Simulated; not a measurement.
# Ce2Si2Os2, r2SCAN: a self-consistent calculation at fixed positions

Program: an electronic-structure code (development build), plane waves with its own PAW datasets. The cell matches entry 1536483 of the Crystallography Open Database, at 1.010 times its volume per atom.

## Input

Lengths are in Å, energies in eV and positions fractional. Keys for the starting density, mixing and convergence are left out.

```yaml
crystal:
  lattice:
    - [4.172604, 0.0, 0.0]
    - [0.0, 4.172604, 0.0]
    - [0.0, 0.0, 6.96571]
  atoms:
    - { symbol: Ce, position: [0.25, 0.25, 0.679] }
    - { symbol: Ce, position: [0.75, 0.75, 0.321] }
    - { symbol: Si, position: [0.25, 0.25, 0.175] }
    - { symbol: Si, position: [0.75, 0.75, 0.825] }
    - { symbol: Os, position: [0.75, 0.25, 0.0] }
    - { symbol: Os, position: [0.25, 0.75, 0.0] }
kpoints:
  mp_grid: { grid: [4, 4, 3], shift: [0.0, 0.0, 0.5] }
magnetization:
  spin_polarized: false
scf:
  occupations: { method: fermi_dirac }
  lower_state_search: standard
hamiltonian:
  pseudopotentials: { kind: paw }
  xc: r2scan
basis:
  ecutwfc: 500
```

## Result

- Free energy: -37256.8753 eV per cell, -6209.4792 eV per atom (its zero depends on the PAW datasets)
- Energy extrapolated to zero smearing: -37256.7128 eV per cell
- Valence electrons: 64
- k-points at the start of the run: 12
- Spin: not polarised

Electrons near each atom are the smooth valence density's integral over a sphere (radii in Å: Ce 1.40, Si 1.40, Os 1.40). The spheres may overlap, only waves up to 11 Å⁻¹ are summed, and the values aren't ionic charges.

| Atom | Electrons |
|---|---|
| Ce 1 | 9.37 |
| Ce 2 | 9.37 |
| Si 3 | 3.98 |
| Si 4 | 3.98 |
| Os 5 | 15.22 |
| Os 6 | 15.22 |

Long-wave Fourier components of the smooth valence density, as its integral over the cell times exp(-iG·r), in electrons:

| h k l | d, Å | Re | Im |
|---|---|---|---|
| 0 0 1 | 6.966 | 23.2 | 0.00 |
| 0 1 1 | 3.579 | 7.70 | 0.00 |
| 0 1 -1 | 3.579 | -7.70 | 0.00 |
| 1 0 1 | 3.579 | 7.70 | 0.00 |
| 1 0 -1 | 3.579 | -7.70 | 0.00 |
| 0 0 2 | 3.483 | 11.5 | 0.00 |
| 1 1 0 | 2.950 | 7.13 | 0.00 |
| 1 -1 0 | 2.950 | -7.13 | 0.00 |
| 1 1 1 | 2.717 | 18.9 | 0.00 |
| 1 1 -1 | 2.717 | 18.9 | 0.00 |
| 1 -1 1 | 2.717 | -18.9 | 0.00 |
| 1 -1 -1 | 2.717 | -18.9 | 0.00 |
| 0 1 2 | 2.674 | -6.67 | 0.00 |
| 0 1 -2 | 2.674 | 6.67 | 0.00 |

This state isn't known to be the ground state.
